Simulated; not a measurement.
# Hf2Te2S2, r2SCAN: a self-consistent calculation at fixed positions

Program: an electronic-structure code (development build), plane waves with its own PAW datasets. The cell is a known structure type with other elements put in, then strained and with its atoms displaced. It was generated, and needn't be a real material.

## Input

Lengths are in Å, energies in eV and positions fractional. Keys for the starting density, mixing and convergence are left out.

```yaml
crystal:
  lattice:
    - [3.942859, 0.001355, -0.003306]
    - [0.001355, 3.931281, 0.009281]
    - [-0.007578, 0.021273, 9.019566]
  atoms:
    - { symbol: Hf, position: [0.990603, 0.495475, 0.264923] }
    - { symbol: Hf, position: [0.498422, 0.018179, 0.748459] }
    - { symbol: Te, position: [0.005775, 0.000648, 0.002087] }
    - { symbol: Te, position: [0.484763, 0.510719, 0.994984] }
    - { symbol: S, position: [0.979474, 0.493207, 0.616779] }
    - { symbol: S, position: [0.509201, 0.994956, 0.389974] }
kpoints:
  mp_grid: { grid: [5, 5, 2], shift: [0.5, 0.5, 0.5] }
magnetization:
  spin_polarized: false
scf:
  occupations: { method: fermi_dirac }
  lower_state_search: "off"
hamiltonian:
  pseudopotentials: { kind: paw }
  xc: r2scan
basis:
  ecutwfc: 500
```

## Result

- Free energy: -47267.9810 eV per cell, -7877.9968 eV per atom (its zero depends on the PAW datasets)
- Energy extrapolated to zero smearing: -47267.9091 eV per cell
- Valence electrons: 96
- k-points at the start of the run: 25
- Spin: not polarised

Electrons near each atom are the smooth valence density's integral over a sphere (radii in Å: Hf 1.40, Te 1.40, S 1.32). The spheres may overlap, only waves up to 11 Å⁻¹ are summed, and the values aren't ionic charges.

| Atom | Electrons |
|---|---|
| Hf 1 | 23.61 |
| Hf 2 | 23.68 |
| Te 3 | 14.45 |
| Te 4 | 14.45 |
| S 5 | 5.18 |
| S 6 | 5.18 |

Long-wave Fourier components of the smooth valence density, as its integral over the cell times exp(-iG·r), in electrons:

| h k l | d, Å | Re | Im |
|---|---|---|---|
| 0 0 1 | 9.020 | 18.9 | 0.57 |
| 0 0 2 | 4.510 | -16.1 | 3.95 |
| 1 0 0 | 3.943 | -0.02 | 0.21 |
| 0 1 0 | 3.931 | -0.10 | -2.20 |
| 1 0 -1 | 3.615 | -2.64 | 32.3 |
| 1 0 1 | 3.611 | -0.28 | -36.3 |
| 0 1 1 | 3.610 | 3.37 | 34.0 |
| 0 1 -1 | 3.598 | -0.26 | -32.4 |
| 0 0 3 | 3.006 | 26.7 | -0.32 |
| 1 0 -2 | 2.971 | 0.13 | 0.58 |
| 0 1 2 | 2.970 | -0.13 | 3.97 |
| 1 0 2 | 2.966 | 0.21 | -4.56 |
| 0 1 -2 | 2.957 | 0.23 | 2.12 |
| 1 1 0 | 2.785 | -19.7 | -0.15 |

This state isn't known to be the ground state.
